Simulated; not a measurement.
# Ba3V2O8, a composed functional +U: a self-consistent calculation at fixed positions

Program: an electronic-structure code (development build), plane waves with its own PAW datasets. The cell is strained, with displaced atoms. It was generated, and needn't be a real material.

## Input

Lengths are in Å, energies in eV and positions fractional. Keys for the starting density, mixing and convergence are left out.

```yaml
crystal:
  lattice:
    - [2.9259475, 1.66028925, 7.16373386]
    - [-2.8838638, 1.64514801, 7.15015245]
    - [0.00792916, -3.3575904, 7.16920835]
  atoms:
    - { symbol: Ba, position: [0.99955046, 0.99448362, 0.01559371] }
    - { symbol: Ba, position: [0.82026339, 0.77665992, 0.78572104] }
    - { symbol: Ba, position: [0.19388597, 0.21138775, 0.21156405] }
    - { symbol: V, position: [0.57970926, 0.59824279, 0.59906655], spin: 2.0 }
    - { symbol: V, position: [0.39878528, 0.39461194, 0.42586577], spin: 2.0 }
    - { symbol: O, position: [0.6784903, 0.66383807, 0.66775457] }
    - { symbol: O, position: [0.32262387, 0.32517393, 0.33938219] }
    - { symbol: O, position: [0.70674783, 0.28315559, 0.71677794] }
    - { symbol: O, position: [0.73064732, 0.71916092, 0.24566205] }
    - { symbol: O, position: [0.24988338, 0.74046349, 0.71679882] }
    - { symbol: O, position: [0.28352229, 0.73906849, 0.28234215] }
    - { symbol: O, position: [0.74092446, 0.269051, 0.29814895] }
    - { symbol: O, position: [0.29258051, 0.28141679, 0.73189547] }
kpoints:
  mp_grid: { grid: [4, 4, 4], shift: [0.5, 0.5, 0.0] }
magnetization:
  spin_polarized: true
scf:
  occupations: { method: cold, width: 0.0766 }
hamiltonian:
  pseudopotentials: { kind: paw }
  xc: { exchange: pbe, correlation: pbe }
  hubbard:
    projectors: all-electron-ortho-atomic
    sites: [{ species: V, l: d, u_eff: 1.07 }]
basis:
  ecutwfc: 420
```

## Result

- Free energy: -28226.2497 eV per cell, -2171.2500 eV per atom (its zero depends on the PAW datasets)
- Energy extrapolated to zero smearing: -28226.2497 eV per cell
- Valence electrons: 104
- k-points at the start of the run: 32
- Spin: collinear, with every site's spin moment under 0.01 μB

Electrons near each atom are the smooth valence density's integral over a sphere (radii in Å: Ba 1.40, V 1.40, O 0.95). The spheres may overlap, only waves up to 11 Å⁻¹ are summed, and the values aren't ionic charges.

| Atom | Electrons |
|---|---|
| Ba 1 | 7.33 |
| Ba 2 | 7.36 |
| Ba 3 | 7.36 |
| V 4 | 16.03 |
| V 5 | 16.04 |
| O 6 | 5.73 |
| O 7 | 5.74 |
| O 8 | 5.90 |
| O 9 | 5.70 |
| O 10 | 5.81 |
| O 11 | 5.74 |
| O 12 | 5.74 |
| O 13 | 5.95 |

Long-wave Fourier components of the smooth valence density, as its integral over the cell times exp(-iG·r), in electrons:

| h k l | d, Å | Re | Im |
|---|---|---|---|
| 1 1 1 | 7.161 | 0.90 | 0.00 |
| 1 0 0 | 4.906 | -16.4 | -1.25 |
| 0 0 1 | 4.885 | -19.9 | 0.88 |
| 0 1 0 | 4.876 | -18.0 | 0.01 |
| 0 1 1 | 4.558 | 8.76 | -0.56 |
| 1 0 1 | 4.555 | 11.0 | -0.68 |
| 1 1 0 | 4.532 | 8.79 | 1.01 |
| 2 1 1 | 3.677 | -16.1 | -0.90 |
| 1 1 2 | 3.672 | -15.3 | 2.00 |
| 1 2 1 | 3.654 | -16.4 | -0.90 |
| 2 2 2 | 3.580 | -25.6 | 0.65 |
| 2 1 2 | 3.273 | 19.7 | -0.39 |
| 1 2 2 | 3.266 | 20.8 | -1.62 |
| 2 2 1 | 3.254 | 21.7 | 1.20 |

This state isn't known to be the ground state.
